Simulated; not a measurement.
# CoSe4SnV2, PBE: a self-consistent calculation at fixed positions

Program: an electronic-structure code (development build), plane waves with its own PAW datasets. The cell is a known structure type with other elements put in, at an estimated volume. It was generated, and needn't be a real material.

## Input

Lengths are in Å, energies in eV and positions fractional. Keys for the starting density, mixing and convergence are left out.

```yaml
crystal:
  lattice:
    - [0.0, 5.71310095, 0.0]
    - [5.71310095, 0.0, 0.0]
    - [2.85655047, 2.85655047, -5.70271814]
  atoms:
    - { symbol: Co, position: [0.0, 0.0, 0.0], spin: 3, spin_axis: [1.0, 0.0, 0.0] }
    - { symbol: Se, position: [0.3702, 0.3702, 0.7384] }
    - { symbol: Se, position: [0.6298, 0.1086, 0.2616] }
    - { symbol: Se, position: [0.8914, 0.8914, 0.7384] }
    - { symbol: Se, position: [0.1086, 0.6298, 0.2616] }
    - { symbol: Sn, position: [0.5, 0.5, 0.0] }
    - { symbol: V, position: [0.75, 0.25, 0.5], spin: 2, spin_axis: [-0.5, 0.86602, 0.0] }
    - { symbol: V, position: [0.25, 0.75, 0.5], spin: 2, spin_axis: [-0.49999, -0.86603, 0.0] }
kpoints:
  mp_grid: { grid: [4, 4, 3], shift: [0.0, 0.0, 0.0] }
magnetization:
  noncollinear: true
  spin_orbit: false
scf:
  occupations: { method: fermi_dirac }
hamiltonian:
  pseudopotentials: { kind: paw }
  xc: pbe
basis:
  ecutwfc: 420
```

## Result

- Free energy: -38852.5341 eV per cell, -4856.5668 eV per atom (its zero depends on the PAW datasets)
- Energy extrapolated to zero smearing: -38852.4403 eV per cell
- Valence electrons: 121
- k-points at the start of the run: 26
- Spin: spinor wavefunctions
- Total spin moment of the cell: about (-3.1, 0.0, 0.0) μB

Electrons near each atom are the smooth valence density's integral over a sphere (radii in Å: Co 1.39, Se 1.40, Sn 1.40, V 1.40). The spheres may overlap, only waves up to 11 Å⁻¹ are summed, and the values aren't ionic charges. The spin moments are the program's own, under a smooth weight round each atom that overlaps its neighbours', so an atom can show some of a neighbour's spin and they needn't add up to the total.

| Atom | Electrons | Spin moment (x, y, z), μB |
|---|---|---|
| Co 1 | 16.43 | 1.63, -0.01, 0.00 |
| Se 2 | 15.26 | 0.03, 0.00, 0.00 |
| Se 3 | 15.26 | 0.03, 0.00, 0.00 |
| Se 4 | 15.26 | 0.03, 0.00, 0.00 |
| Se 5 | 15.26 | 0.03, 0.00, 0.00 |
| Sn 6 | 12.35 | 0.00, 0.00, 0.00 |
| V 7 | 12.19 | -1.98, 0.01, 0.00 |
| V 8 | 12.19 | -1.98, 0.01, 0.00 |

Long-wave Fourier components of the smooth valence density, as its integral over the cell times exp(-iG·r), in electrons:

| h k l | d, Å | Re | Im |
|---|---|---|---|
| 0 0 1 | 5.703 | 0.47 | 0.00 |
| 0 1 1 | 5.108 | 6.46 | 0.00 |
| 1 0 1 | 5.108 | 6.46 | 0.00 |
| 0 1 0 | 5.108 | 6.46 | 0.00 |
| 1 0 0 | 5.108 | 6.46 | 0.00 |
| 1 -1 0 | 4.040 | 4.59 | 0.00 |
| 1 1 1 | 4.040 | 4.59 | 0.00 |
| 1 1 2 | 3.296 | 39.6 | -45.9 |
| 1 -1 1 | 3.296 | 39.6 | 45.9 |
| 1 -1 -1 | 3.296 | 39.6 | -45.9 |
| 1 1 0 | 3.296 | 39.6 | 45.9 |
| 0 1 2 | 3.165 | 2.11 | 0.00 |
| 1 0 2 | 3.165 | 2.11 | 0.00 |
| 0 1 -1 | 3.165 | 2.11 | 0.00 |

This state isn't known to be the ground state.
